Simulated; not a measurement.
# SnAuMgZnBr2, r2SCAN: a self-consistent calculation at fixed positions

Program: an electronic-structure code (development build), plane waves with its own PAW datasets. The cell is a stack of two films. It was generated, and needn't be a real material.

## Input

Lengths are in Å, energies in eV and positions fractional. Keys for the starting density, mixing and convergence are left out.

```yaml
crystal:
  lattice:
    - [4.156504, -0.134683, 0.050616]
    - [-1.961613, -3.665384, 0.056733]
    - [0.121363, -0.227141, 10.273172]
  atoms:
    - { symbol: Sn, position: [0.835764, 0.964108, 0.10883] }
    - { symbol: Au, position: [0.4829, 0.287024, 0.209315] }
    - { symbol: Mg, position: [0.157967, 0.629918, 0.317025] }
    - { symbol: Zn, position: [0.696377, 0.396021, 0.533482] }
    - { symbol: Br, position: [0.686739, 0.368079, 0.930526] }
    - { symbol: Br, position: [0.026459, 0.048633, 0.661979] }
kpoints:
  mp_grid: { grid: [5, 5, 2], shift: [0.0, 0.0, 0.5] }
magnetization:
  spin_polarized: false
scf:
  occupations: { method: fermi_dirac, width: 0.0381 }
  lower_state_search: "off"
hamiltonian:
  pseudopotentials: { kind: paw }
  xc: r2scan
basis:
  ecutwfc: 500
```

## Result

- Free energy: -30041.1385 eV per cell, -5006.8564 eV per atom (its zero depends on the PAW datasets)
- Energy extrapolated to zero smearing: -30041.1342 eV per cell
- Valence electrons: 69
- k-points at the start of the run: 25
- Spin: not polarised

Electrons near each atom are the smooth valence density's integral over a sphere (radii in Å: Sn 1.40, Au 1.40, Mg 1.40, Zn 1.40, Br 1.40). The spheres may overlap, only waves up to 11 Å⁻¹ are summed, and the values aren't ionic charges.

| Atom | Electrons |
|---|---|
| Sn 1 | 12.29 |
| Au 2 | 18.14 |
| Mg 3 | 8.97 |
| Zn 4 | 10.90 |
| Br 5 | 6.07 |
| Br 6 | 6.03 |

Long-wave Fourier components of the smooth valence density, as its integral over the cell times exp(-iG·r), in electrons:

| h k l | d, Å | Re | Im |
|---|---|---|---|
| 0 0 1 | 10.264 | 2.11 | -23.9 |
| 0 0 2 | 5.132 | -6.99 | -17.2 |
| 1 0 0 | 3.726 | -5.23 | 12.0 |
| 0 1 0 | 3.724 | -5.53 | -15.5 |
| 0 1 1 | 3.550 | 8.22 | 2.16 |
| 1 0 1 | 3.549 | -6.51 | 11.2 |
| 1 -1 0 | 3.532 | 2.62 | -16.2 |
| 1 0 -1 | 3.457 | 3.10 | -4.76 |
| 0 1 -1 | 3.454 | 14.1 | -2.79 |
| 0 0 3 | 3.421 | -9.09 | 12.7 |
| 1 -1 -1 | 3.341 | 12.2 | 6.25 |
| 1 -1 1 | 3.338 | 4.45 | 6.92 |
| 0 1 2 | 3.078 | -10.4 | -10.4 |
| 1 0 2 | 3.076 | 15.5 | 18.1 |

This state isn't known to be the ground state.
